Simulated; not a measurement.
# In3Er, PBE: a self-consistent calculation at fixed positions

Program: an electronic-structure code (development build), plane waves with its own PAW datasets. The cell is a known structure type with other elements put in, then strained and with its atoms displaced. It was generated, and needn't be a real material.

## Input

Lengths are in Å, energies in eV and positions fractional. Keys for the starting density, mixing and convergence are left out.

```yaml
crystal:
  lattice:
    - [-0.011558, 3.598247, 3.611304]
    - [3.611295, -0.015539, 3.615285]
    - [3.593075, 3.584008, 0.002681]
  atoms:
    - { symbol: In, position: [0.976446, 0.989429, 0.01317] }
    - { symbol: In, position: [0.228842, 0.199442, 0.303108] }
    - { symbol: In, position: [0.809285, 0.726367, 0.74429] }
    - { symbol: Er, position: [0.449515, 0.504777, 0.533891] }
kpoints:
  mp_grid: { grid: [4, 4, 4], shift: [0.5, 0.0, 0.5] }
magnetization:
  spin_polarized: false
scf:
  occupations: { method: cold, width: 0.0197 }
  lower_state_search: "off"
hamiltonian:
  pseudopotentials: { kind: paw }
  xc: pbe
basis:
  ecutwfc: 420
```

## Result

- Free energy: -28879.4916 eV per cell, -7219.8729 eV per atom (its zero depends on the PAW datasets)
- Energy extrapolated to zero smearing: -28879.4924 eV per cell
- Valence electrons: 61
- k-points at the start of the run: 32
- Spin: not polarised

Electrons near each atom are the smooth valence density's integral over a sphere (radii in Å: In 1.40, Er 1.40). The spheres may overlap, only waves up to 11 Å⁻¹ are summed, and the values aren't ionic charges.

| Atom | Electrons |
|---|---|
| In 1 | 11.49 |
| In 2 | 11.59 |
| In 3 | 11.62 |
| Er 4 | 20.17 |

Long-wave Fourier components of the smooth valence density, as its integral over the cell times exp(-iG·r), in electrons:

| h k l | d, Å | Re | Im |
|---|---|---|---|
| 0 1 0 | 4.179 | -6.20 | 1.57 |
| 1 0 0 | 4.173 | -2.23 | -4.63 |
| 1 1 1 | 4.155 | -10.7 | 0.06 |
| 0 0 1 | 4.151 | -10.8 | 3.39 |
| 1 1 0 | 3.612 | 7.64 | 4.60 |
| 0 1 1 | 3.608 | 7.09 | -5.55 |
| 1 0 1 | 3.599 | 7.98 | 6.92 |
| 1 -1 0 | 2.558 | 30.5 | 0.56 |
| 1 2 1 | 2.555 | 31.6 | 4.29 |
| 1 0 -1 | 2.550 | 29.0 | 8.38 |
| 0 1 -1 | 2.550 | 30.6 | 7.91 |
| 2 1 1 | 2.549 | 29.8 | 4.91 |
| 1 1 2 | 2.538 | 31.7 | -3.82 |
| 0 2 1 | 2.182 | -5.43 | 3.37 |

This state isn't known to be the ground state.
